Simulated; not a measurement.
# Ag2Se4Ga2, r2SCAN: a self-consistent calculation at fixed positions

Program: an electronic-structure code (development build), plane waves with its own PAW datasets. The cell is a known structure type with other elements put in, at an estimated volume. It was generated, and needn't be a real material.

## Input

Lengths are in Å, energies in eV and positions fractional. Keys for the starting density, mixing and convergence are left out.

```yaml
crystal:
  lattice:
    - [0.0, 5.955865, 0.0]
    - [5.955865, 0.0, 0.0]
    - [2.977933, 2.977933, -5.654662]
  atoms:
    - { symbol: Ag, position: [0.0, 0.0, 0.0] }
    - { symbol: Ag, position: [0.75, 0.25, 0.5] }
    - { symbol: Se, position: [0.375, 0.385, 0.75] }
    - { symbol: Se, position: [0.615, 0.125, 0.25] }
    - { symbol: Se, position: [0.875, 0.865, 0.75] }
    - { symbol: Se, position: [0.135, 0.625, 0.25] }
    - { symbol: Ga, position: [0.5, 0.5, 0.0] }
    - { symbol: Ga, position: [0.25, 0.75, 0.5] }
kpoints:
  mp_grid: { grid: [4, 4, 3], shift: [0.0, 0.0, 0.5] }
magnetization:
  spin_polarized: false
scf:
  occupations: { method: methfessel_paxton, width: 0.0329 }
  lower_state_search: "off"
hamiltonian:
  pseudopotentials: { kind: paw }
  xc: r2scan
basis:
  ecutwfc: 500
```

## Result

- Free energy: -44704.9772 eV per cell, -5588.1221 eV per atom (its zero depends on the PAW datasets)
- Energy extrapolated to zero smearing: -44704.9772 eV per cell
- Valence electrons: 128
- k-points at the start of the run: 17
- Spin: not polarised

Electrons near each atom are the smooth valence density's integral over a sphere (radii in Å: Ag 1.40, Se 1.40, Ga 1.40). The spheres may overlap, only waves up to 11 Å⁻¹ are summed, and the values aren't ionic charges.

| Atom | Electrons |
|---|---|
| Ag 1 | 18.18 |
| Ag 2 | 18.18 |
| Se 3 | 15.14 |
| Se 4 | 15.14 |
| Se 5 | 15.14 |
| Se 6 | 15.14 |
| Ga 7 | 11.96 |
| Ga 8 | 11.96 |

Long-wave Fourier components of the smooth valence density, as its integral over the cell times exp(-iG·r), in electrons:

| h k l | d, Å | Re | Im |
|---|---|---|---|
| 0 1 1 | 5.270 | 4.02 | 4.02 |
| 1 0 1 | 5.270 | 4.02 | -4.02 |
| 0 1 0 | 5.270 | 4.02 | -4.02 |
| 1 0 0 | 5.270 | 4.02 | 4.02 |
| 1 1 2 | 3.378 | 46.4 | -46.7 |
| 1 -1 1 | 3.378 | 46.4 | 46.7 |
| 1 -1 -1 | 3.378 | 46.4 | -46.7 |
| 1 1 0 | 3.378 | 46.4 | 46.7 |
| 0 1 2 | 3.185 | 4.98 | -4.98 |
| 1 0 2 | 3.185 | 4.98 | 4.98 |
| 0 1 -1 | 3.185 | 4.98 | 4.98 |
| 1 0 -1 | 3.185 | 4.98 | -4.98 |
| 0 0 2 | 2.827 | -0.08 | 0.00 |
| 0 2 2 | 2.635 | 0.00 | 0.16 |

This state isn't known to be the ground state.
